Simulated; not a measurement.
# Cs2TiKCl6, r2SCAN: a self-consistent calculation at fixed positions

Program: an electronic-structure code (development build), plane waves with its own PAW datasets. The cell is a known structure type with other elements put in, at an estimated volume. It was generated, and needn't be a real material.

## Input

Lengths are in Å, energies in eV and positions fractional. Keys for the starting density, mixing and convergence are left out.

```yaml
crystal:
  lattice:
    - [0.0, 5.151439, 5.151439]
    - [5.151439, 0.0, 5.151439]
    - [5.151439, 5.151439, 0.0]
  atoms:
    - { symbol: Cs, position: [0.25, 0.25, 0.25] }
    - { symbol: Cs, position: [0.75, 0.75, 0.75] }
    - { symbol: Ti, position: [0.0, 0.0, 0.0] }
    - { symbol: K, position: [0.5, 0.5, 0.5] }
    - { symbol: Cl, position: [0.784, 0.216, 0.216] }
    - { symbol: Cl, position: [0.216, 0.784, 0.216] }
    - { symbol: Cl, position: [0.216, 0.784, 0.784] }
    - { symbol: Cl, position: [0.784, 0.216, 0.784] }
    - { symbol: Cl, position: [0.216, 0.216, 0.784] }
    - { symbol: Cl, position: [0.784, 0.784, 0.216] }
kpoints:
  mp_grid: { grid: [3, 3, 3], shift: [0.0, 0.0, 0.0] }
magnetization:
  spin_polarized: false
scf:
  occupations: { method: fermi_dirac }
  lower_state_search: "off"
hamiltonian:
  pseudopotentials: { kind: paw }
  xc: r2scan
basis:
  ecutwfc: 500
```

## Result

- Free energy: -21939.9247 eV per cell, -2193.9925 eV per atom (its zero depends on the PAW datasets)
- Energy extrapolated to zero smearing: -21939.8142 eV per cell
- Valence electrons: 81
- k-points at the start of the run: 4
- Spin: not polarised

Electrons near each atom are the smooth valence density's integral over a sphere (radii in Å: Cs 1.40, Ti 1.40, K 1.40, Cl 1.28). The spheres may overlap, only waves up to 11 Å⁻¹ are summed, and the values aren't ionic charges.

| Atom | Electrons |
|---|---|
| Cs 1 | 6.68 |
| Cs 2 | 6.68 |
| Ti 3 | 11.78 |
| K 4 | 7.89 |
| Cl 5 | 6.36 |
| Cl 6 | 6.36 |
| Cl 7 | 6.36 |
| Cl 8 | 6.36 |
| Cl 9 | 6.36 |
| Cl 10 | 6.36 |

Long-wave Fourier components of the smooth valence density, as its integral over the cell times exp(-iG·r), in electrons:

| h k l | d, Å | Re | Im |
|---|---|---|---|
| 0 0 1 | 5.948 | 10.3 | 0.00 |
| 0 1 0 | 5.948 | 10.3 | 0.00 |
| 1 0 0 | 5.948 | 10.3 | 0.00 |
| 1 1 1 | 5.948 | 10.3 | 0.00 |
| 0 1 1 | 5.151 | 17.2 | 0.00 |
| 1 0 1 | 5.151 | 17.2 | 0.00 |
| 1 1 0 | 5.151 | 17.2 | 0.00 |
| 1 2 1 | 3.643 | 15.0 | 0.00 |
| 2 1 1 | 3.643 | 15.0 | 0.00 |
| 0 1 -1 | 3.643 | 15.0 | 0.00 |
| 1 0 -1 | 3.643 | 15.0 | 0.00 |
| 1 1 2 | 3.643 | 15.0 | 0.00 |
| 1 -1 0 | 3.643 | 15.0 | 0.00 |
| 0 1 2 | 3.106 | 0.92 | 0.00 |

This state isn't known to be the ground state.
